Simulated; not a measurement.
# Co2Sb2S2, PBE: a self-consistent calculation at fixed positions

Program: an electronic-structure code (development build), plane waves with its own PAW datasets. The cell is strained, with displaced atoms. It was generated, and needn't be a real material.

## Input

Lengths are in Å, energies in eV and positions fractional. Keys for the starting density, mixing and convergence are left out.

```yaml
crystal:
  lattice:
    - [4.96359, -0.028557, 0.027142]
    - [-0.034294, 5.86963, 0.041029]
    - [0.020096, 0.025296, 3.645186]
  atoms:
    - { symbol: Co, position: [0.28994, 0.995045, 0.007196] }
    - { symbol: Co, position: [0.714175, 0.500479, 0.510754] }
    - { symbol: Sb, position: [0.046546, 0.377778, 0.005632] }
    - { symbol: Sb, position: [0.95631, 0.874053, 0.487397] }
    - { symbol: S, position: [0.45312, 0.628963, 0.01437] }
    - { symbol: S, position: [0.550823, 0.136802, 0.488342] }
kpoints:
  mp_grid: { grid: [4, 3, 5], shift: [0.5, 0.0, 0.0] }
magnetization:
  spin_polarized: false
scf:
  occupations: { method: fermi_dirac }
  lower_state_search: "off"
hamiltonian:
  pseudopotentials: { kind: paw }
  xc: pbe
basis:
  ecutwfc: 420
```

## Result

- Free energy: -25027.3915 eV per cell, -4171.2319 eV per atom (its zero depends on the PAW datasets)
- Energy extrapolated to zero smearing: -25027.3648 eV per cell
- Valence electrons: 76
- k-points at the start of the run: 30
- Spin: not polarised

Electrons near each atom are the smooth valence density's integral over a sphere (radii in Å: Co 1.39, Sb 1.40, S 1.32). The spheres may overlap, only waves up to 11 Å⁻¹ are summed, and the values aren't ionic charges.

| Atom | Electrons |
|---|---|
| Co 1 | 16.94 |
| Co 2 | 17.01 |
| Sb 3 | 13.18 |
| Sb 4 | 13.18 |
| S 5 | 5.43 |
| S 6 | 5.41 |

Long-wave Fourier components of the smooth valence density, as its integral over the cell times exp(-iG·r), in electrons:

| h k l | d, Å | Re | Im |
|---|---|---|---|
| 0 1 0 | 5.869 | -0.38 | 0.59 |
| 1 0 0 | 4.963 | 7.48 | -0.01 |
| 1 -1 0 | 3.812 | 1.81 | -21.8 |
| 1 1 0 | 3.768 | -2.47 | -21.4 |
| 0 0 1 | 3.645 | 0.03 | -1.41 |
| 0 1 1 | 3.116 | 9.41 | -10.1 |
| 0 1 -1 | 3.077 | 8.79 | -6.68 |
| 1 0 1 | 2.953 | -1.66 | -31.3 |
| 0 2 0 | 2.934 | 24.7 | 13.1 |
| 1 0 -1 | 2.922 | 0.94 | -29.9 |
| 1 1 1 | 2.643 | -12.7 | -13.2 |
| 1 -1 -1 | 2.635 | -14.2 | 13.7 |
| 1 -1 1 | 2.634 | -13.6 | 13.6 |
| 1 1 -1 | 2.597 | -13.9 | -13.2 |

This state isn't known to be the ground state.
